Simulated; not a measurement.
# H3O8S2, PBE: a self-consistent calculation at fixed positions

Program: an electronic-structure code (development build), plane waves with its own PAW datasets. The cell is a crystal's, with a point defect. It was generated, and needn't be a real material.

## Input

Lengths are in Å, energies in eV and positions fractional. Keys for the starting density, mixing and convergence are left out.

```yaml
crystal:
  lattice:
    - [4.073946, 2.386748, -0.00104]
    - [4.077828, -2.393368, -0.000286]
    - [-0.959339, -2.388003, -8.069158]
  atoms:
    - { symbol: H, position: [0.835726, 0.51463, 0.625611] }
    - { symbol: H, position: [0.355764, 0.796951, 0.873084] }
    - { symbol: H, position: [0.640639, 0.203462, 0.128149] }
    - { symbol: O, position: [0.752447, 0.252148, 0.675327] }
    - { symbol: O, position: [0.571916, 0.916135, 0.82758] }
    - { symbol: O, position: [0.249672, 0.741098, 0.32687] }
    - { symbol: O, position: [0.434985, 0.073002, 0.175047] }
    - { symbol: O, position: [0.871858, 0.702218, 0.623073] }
    - { symbol: O, position: [0.174018, 0.738589, 0.876441] }
    - { symbol: O, position: [0.116373, 0.303537, 0.373484] }
    - { symbol: O, position: [0.820356, 0.253298, 0.125674] }
    - { symbol: S, position: [0.782519, 0.96961, 0.747153] }
    - { symbol: S, position: [0.223356, 0.020124, 0.249394] }
kpoints:
  mp_grid: { grid: [5, 5, 3], shift: [0.0, 0.5, 0.0] }
magnetization:
  spin_polarized: false
scf:
  occupations: { method: fermi_dirac }
  lower_state_search: "off"
hamiltonian:
  pseudopotentials: { kind: paw }
  xc: pbe
basis:
  ecutwfc: 420
```

## Result

- Free energy: -6381.5862 eV per cell, -490.8912 eV per atom (its zero depends on the PAW datasets)
- Energy extrapolated to zero smearing: -6381.4808 eV per cell
- Valence electrons: 63
- k-points at the start of the run: 38
- Spin: not polarised

Electrons near each atom are the smooth valence density's integral over a sphere (radii in Å: H 0.66, O 0.95, S 1.32). The spheres may overlap, only waves up to 11 Å⁻¹ are summed, and the values aren't ionic charges.

| Atom | Electrons |
|---|---|
| H 1 | 1.01 |
| H 2 | 0.92 |
| H 3 | 1.00 |
| O 4 | 6.05 |
| O 5 | 5.95 |
| O 6 | 5.97 |
| O 7 | 5.98 |
| O 8 | 5.94 |
| O 9 | 5.88 |
| O 10 | 5.49 |
| O 11 | 5.86 |
| S 12 | 9.51 |
| S 13 | 9.41 |

Long-wave Fourier components of the smooth valence density, as its integral over the cell times exp(-iG·r), in electrons:

| h k l | d, Å | Re | Im |
|---|---|---|---|
| 0 0 1 | 8.070 | 0.54 | 0.44 |
| 0 1 0 | 4.050 | 11.2 | 0.78 |
| 1 1 0 | 4.047 | 0.43 | -0.15 |
| 1 0 -1 | 4.044 | 10.5 | -0.92 |
| 0 0 2 | 4.035 | -18.3 | -0.55 |
| 0 1 1 | 3.934 | -4.29 | -0.57 |
| 1 0 0 | 3.930 | 3.44 | 1.01 |
| 1 1 -1 | 3.802 | 15.0 | 0.94 |
| 1 1 1 | 3.458 | -6.40 | 0.00 |
| 0 1 -1 | 3.370 | 16.5 | 0.38 |
| 1 0 -2 | 3.366 | -16.9 | -0.09 |
| 0 1 2 | 3.179 | -21.7 | 0.06 |
| 1 0 1 | 3.177 | -20.9 | -0.10 |
| 1 1 -2 | 3.043 | -0.58 | -0.12 |

This state isn't known to be the ground state.
